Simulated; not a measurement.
# C2O4, Hartree-Fock: a self-consistent calculation at fixed positions

Program: an electronic-structure code (development build), plane waves with its own PAW datasets. The cell is strained, with displaced atoms. It was generated, and needn't be a real material.

## Input

Lengths are in Å, energies in eV and positions fractional. Keys for the starting density, mixing and convergence are left out.

```yaml
crystal:
  lattice:
    - [3.502162, -3.0e-06, -0.001722]
    - [-3.0e-06, 3.507442, 0.000274]
    - [-0.002011, 0.00032, 4.094426]
  atoms:
    - { symbol: C, position: [0.989074, 0.012692, 0.002189] }
    - { symbol: C, position: [0.48134, 0.499004, 0.496425] }
    - { symbol: O, position: [0.225029, 0.223699, 0.002562] }
    - { symbol: O, position: [0.259025, 0.742101, 0.508288] }
    - { symbol: O, position: [0.779163, 0.752951, 0.991283] }
    - { symbol: O, position: [0.7388, 0.277861, 0.506831] }
kpoints:
  mp_grid: { grid: [3, 3, 3], shift: [0, 0, 0] }
magnetization:
  spin_polarized: false
scf:
  occupations: { method: fermi_dirac }
hamiltonian:
  pseudopotentials: { kind: paw }
  xc: hf
basis:
  ecutwfc: 420
```

## Result

The hybrid ran on the mesh above. Its free energy and density were then corrected to a 5×5×5 mesh, by adding the change that a PBE run showed between the two meshes.

- Free energy: -2724.7243 eV per cell, -454.1207 eV per atom (its zero depends on the PAW datasets)
- Valence electrons: 32
- k-points at the start of the run: 14
- Spin: not polarised

Electrons near each atom are the smooth valence density's integral over a sphere (radii in Å: C 1.06, O 0.95). The spheres may overlap, only waves up to 11 Å⁻¹ are summed, and the values aren't ionic charges.

| Atom | Electrons |
|---|---|
| C 1 | 6.18 |
| C 2 | 5.80 |
| O 3 | 6.26 |
| O 4 | 6.17 |
| O 5 | 6.16 |
| O 6 | 6.12 |

Long-wave Fourier components of the smooth valence density, as its integral over the cell times exp(-iG·r), in electrons:

| h k l | d, Å | Re | Im |
|---|---|---|---|
| 0 0 1 | 4.094 | 0.03 | 0.60 |
| 0 1 0 | 3.507 | -0.19 | 0.01 |
| 1 0 0 | 3.502 | 1.05 | -0.09 |
| 0 1 1 | 2.664 | 4.71 | -0.16 |
| 0 1 -1 | 2.663 | 5.38 | -0.07 |
| 1 0 -1 | 2.663 | 5.53 | 0.23 |
| 1 0 1 | 2.660 | 5.02 | 0.24 |
| 1 -1 0 | 2.478 | 2.91 | -0.82 |
| 1 1 0 | 2.478 | 3.06 | -0.74 |
| 1 -1 -1 | 2.121 | 13.2 | 0.13 |
| 1 1 -1 | 2.121 | -13.0 | -0.35 |
| 1 1 1 | 2.120 | -13.1 | -0.05 |
| 1 -1 1 | 2.119 | 13.2 | -0.29 |
| 0 0 2 | 2.047 | 14.8 | -0.34 |

This state isn't known to be the ground state.
